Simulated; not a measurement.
# Cd6Gd2, r2SCAN: a self-consistent calculation at fixed positions

Program: an electronic-structure code (development build), plane waves with its own PAW datasets. The cell is a known structure type with other elements put in, at an estimated volume. It was generated, and needn't be a real material.

## Input

Lengths are in Å, energies in eV and positions fractional. Keys for the starting density, mixing and convergence are left out.

```yaml
crystal:
  lattice:
    - [3.674634, 5.412623, 0.0]
    - [3.674634, -5.412623, 0.0]
    - [0.0, 0.0, -4.910835]
  atoms:
    - { symbol: Cd, position: [0.3079, 0.1179, 0.75] }
    - { symbol: Cd, position: [0.6921, 0.8821, 0.25] }
    - { symbol: Cd, position: [0.1179, 0.3079, 0.25] }
    - { symbol: Cd, position: [0.8821, 0.6921, 0.75] }
    - { symbol: Gd, position: [0.3679, 0.6321, 0.75] }
    - { symbol: Gd, position: [0.6321, 0.3679, 0.25] }
    - { symbol: Cd, position: [0.8249, 0.1751, 0.75] }
    - { symbol: Cd, position: [0.1751, 0.8249, 0.25] }
kpoints:
  mp_grid: { grid: [3, 3, 4], shift: [0.0, 0.0, 0.5] }
magnetization:
  spin_polarized: false
scf:
  occupations: { method: methfessel_paxton, width: 0.2781 }
hamiltonian:
  pseudopotentials: { kind: paw }
  xc: r2scan
basis:
  ecutwfc: 500
```

## Result

- Free energy: -68287.9550 eV per cell, -8535.9944 eV per atom (its zero depends on the PAW datasets)
- Energy extrapolated to zero smearing: -68287.9854 eV per cell
- Valence electrons: 156
- k-points at the start of the run: 18 (the crystal's symmetry wasn't imposed)
- Spin: not polarised

Electrons near each atom are the smooth valence density's integral over a sphere (radii in Å: Cd 1.40, Gd 1.40). The spheres may overlap, only waves up to 11 Å⁻¹ are summed, and the values aren't ionic charges.

| Atom | Electrons |
|---|---|
| Cd 1 | 18.78 |
| Cd 2 | 18.78 |
| Cd 3 | 18.78 |
| Cd 4 | 18.78 |
| Gd 5 | 15.82 |
| Gd 6 | 15.82 |
| Cd 7 | 18.75 |
| Cd 8 | 18.75 |

Long-wave Fourier components of the smooth valence density, as the integral over the cell of the density times exp(-iG·r), in electrons:

| h k l | d, Å | Re | Im |
|---|---|---|---|
| 0 1 0 | 6.080 | 9.20 | 0.00 |
| 1 0 0 | 6.080 | 9.20 | 0.00 |
| 1 -1 0 | 5.413 | 2.50 | 0.00 |
| 0 1 1 | 3.820 | 1.07 | 0.00 |
| 0 1 -1 | 3.820 | -1.07 | 0.00 |
| 1 0 1 | 3.820 | -1.07 | 0.00 |
| 1 0 -1 | 3.820 | 1.07 | 0.00 |
| 1 1 0 | 3.675 | 0.53 | 0.00 |
| 1 -1 1 | 3.637 | 7.67 | 0.00 |
| 1 -1 -1 | 3.637 | -7.67 | 0.00 |
| 1 -2 0 | 3.239 | -13.1 | 0.00 |
| 2 -1 0 | 3.239 | -13.1 | 0.00 |
| 0 2 0 | 3.040 | -35.9 | 0.00 |
| 2 0 0 | 3.040 | -35.9 | 0.00 |

This state isn't known to be the ground state. Spin polarisation was switched off, and a magnetic state may lie much lower.
